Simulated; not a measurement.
# ScMn4Al8, PBE: a self-consistent calculation at fixed positions

Program: an electronic-structure code (development build), plane waves with its own PAW datasets. The cell is disordered. It was generated, and needn't be a real material.

## Input

Lengths are in Å, energies in eV and positions fractional. Keys for the starting density, mixing and convergence are left out.

```yaml
crystal:
  lattice:
    - [6.268652, -0.306876, 0.080706]
    - [0.741264, 6.441738, 0.195852]
    - [0.060241, 0.216997, 5.236452]
  atoms:
    - { symbol: Sc, position: [0.173141, 0.629812, 0.186659] }
    - { symbol: Mn, position: [0.435734, 0.020678, 0.684379] }
    - { symbol: Mn, position: [0.899658, 0.442462, 0.564388] }
    - { symbol: Mn, position: [0.839541, 0.372928, 0.06922] }
    - { symbol: Mn, position: [0.919514, 0.047205, 0.448056] }
    - { symbol: Al, position: [0.663893, 0.028503, 0.078624] }
    - { symbol: Al, position: [0.766337, 0.775268, 0.766103] }
    - { symbol: Al, position: [0.046526, 0.019635, 0.979908] }
    - { symbol: Al, position: [0.549358, 0.748297, 0.372801] }
    - { symbol: Al, position: [0.220823, 0.334868, 0.840338] }
    - { symbol: Al, position: [0.505249, 0.391218, 0.526234] }
    - { symbol: Al, position: [0.191534, 0.724487, 0.677201] }
    - { symbol: Al, position: [0.263758, 0.204046, 0.284707] }
kpoints:
  mp_grid: { grid: [3, 3, 4], shift: [0.5, 0.0, 0.5] }
magnetization:
  spin_polarized: false
scf:
  occupations: { method: fermi_dirac }
  lower_state_search: "off"
hamiltonian:
  pseudopotentials: { kind: paw }
  xc: pbe
basis:
  ecutwfc: 420
```

## Result

- Free energy: -22025.6658 eV per cell, -1694.2820 eV per atom (its zero depends on the PAW datasets)
- Energy extrapolated to zero smearing: -22025.4040 eV per cell
- Valence electrons: 95
- k-points at the start of the run: 18
- Spin: not polarised

Electrons near each atom are the smooth valence density's integral over a sphere (radii in Å: Sc 1.40, Mn 1.40, Al 1.40). The spheres may overlap, only waves up to 11 Å⁻¹ are summed, and the values aren't ionic charges.

| Atom | Electrons |
|---|---|
| Sc 1 | 9.74 |
| Mn 2 | 14.63 |
| Mn 3 | 14.50 |
| Mn 4 | 14.33 |
| Mn 5 | 14.42 |
| Al 6 | 2.41 |
| Al 7 | 2.35 |
| Al 8 | 2.48 |
| Al 9 | 2.33 |
| Al 10 | 2.57 |
| Al 11 | 2.36 |
| Al 12 | 2.35 |
| Al 13 | 2.38 |

Long-wave Fourier components of the smooth valence density, as its integral over the cell times exp(-iG·r), in electrons:

| h k l | d, Å | Re | Im |
|---|---|---|---|
| 0 1 0 | 6.457 | -0.12 | -13.1 |
| 1 0 0 | 6.262 | 20.1 | 10.3 |
| 0 0 1 | 5.227 | -14.2 | 0.86 |
| 1 1 0 | 4.647 | -2.59 | -14.1 |
| 1 -1 0 | 4.357 | -29.7 | 0.43 |
| 0 1 1 | 4.212 | -10.3 | 11.1 |
| 1 0 1 | 4.048 | -2.82 | -17.2 |
| 1 0 -1 | 3.978 | -6.45 | 10.9 |
| 0 1 -1 | 3.928 | -14.1 | -8.80 |
| 1 1 1 | 3.590 | 9.86 | -18.2 |
| 1 -1 -1 | 3.407 | -16.1 | 1.70 |
| 1 1 -1 | 3.367 | -5.31 | 19.3 |
| 1 -1 1 | 3.289 | 4.07 | -7.72 |
| 0 2 0 | 3.228 | 25.6 | 2.97 |

This state isn't known to be the ground state.
